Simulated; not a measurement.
# PdAg2O2, a composed functional: a self-consistent calculation at fixed positions

Program: an electronic-structure code (development build), plane waves with its own PAW datasets. The cell is a known structure type with other elements put in, at an estimated volume. It was generated, and needn't be a real material.

## Input

Lengths are in Å, energies in eV and positions fractional. Keys for the starting density, mixing and convergence are left out.

```yaml
crystal:
  lattice:
    - [3.01857149, 0.0, 0.0]
    - [-1.50928524, 2.61416168, 0.0]
    - [-1.50928524, 0.87138757, 8.28272139]
  atoms:
    - { symbol: Pd, position: [0.0, 0.0, 0.0] }
    - { symbol: Ag, position: [0.21395, 0.78605, 0.64185] }
    - { symbol: Ag, position: [0.78605, 0.21395, 0.35815] }
    - { symbol: O, position: [0.37589, 0.62411, 0.12767] }
    - { symbol: O, position: [0.62411, 0.37589, 0.87233] }
kpoints:
  mp_grid: { grid: [7, 7, 2], shift: [0.0, 0.0, 0.5] }
magnetization:
  spin_polarized: false
scf:
  occupations: { method: fermi_dirac }
  lower_state_search: "off"
hamiltonian:
  pseudopotentials: { kind: paw }
  xc: { exchange: rpw86, correlation: pbe }
basis:
  ecutwfc: 420
```

## Result

- Free energy: -23432.9164 eV per cell, -4686.5833 eV per atom (its zero depends on the PAW datasets)
- Energy extrapolated to zero smearing: -23432.8815 eV per cell
- Valence electrons: 68
- k-points at the start of the run: 28
- Spin: not polarised

Electrons near each atom are the smooth valence density's integral over a sphere (radii in Å: Pd 1.40, Ag 1.40, O 0.95). The spheres may overlap, only waves up to 11 Å⁻¹ are summed, and the values aren't ionic charges.

| Atom | Electrons |
|---|---|
| Pd 1 | 17.84 |
| Ag 2 | 17.98 |
| Ag 3 | 17.98 |
| O 4 | 5.65 |
| O 5 | 5.65 |

Long-wave Fourier components of the smooth valence density, as its integral over the cell times exp(-iG·r), in electrons:

| h k l | d, Å | Re | Im |
|---|---|---|---|
| 0 0 1 | 8.283 | 2.32 | 0.00 |
| 0 0 2 | 4.141 | 7.34 | 0.00 |
| 0 0 3 | 2.761 | 25.7 | 0.00 |
| 0 1 0 | 2.600 | 9.58 | 0.00 |
| 1 0 0 | 2.600 | 9.58 | 0.00 |
| 1 -1 -1 | 2.600 | 9.58 | 0.00 |
| 1 0 -1 | 2.558 | -9.78 | 0.00 |
| 1 -1 0 | 2.558 | -9.78 | 0.00 |
| 0 1 1 | 2.558 | -9.78 | 0.00 |
| 0 1 -1 | 2.409 | 14.9 | 0.00 |
| 1 0 1 | 2.409 | 14.9 | 0.00 |
| 1 -1 -2 | 2.409 | 14.9 | 0.00 |
| 1 0 -2 | 2.314 | 32.4 | 0.00 |
| 0 1 2 | 2.314 | 32.4 | 0.00 |

This state isn't known to be the ground state.
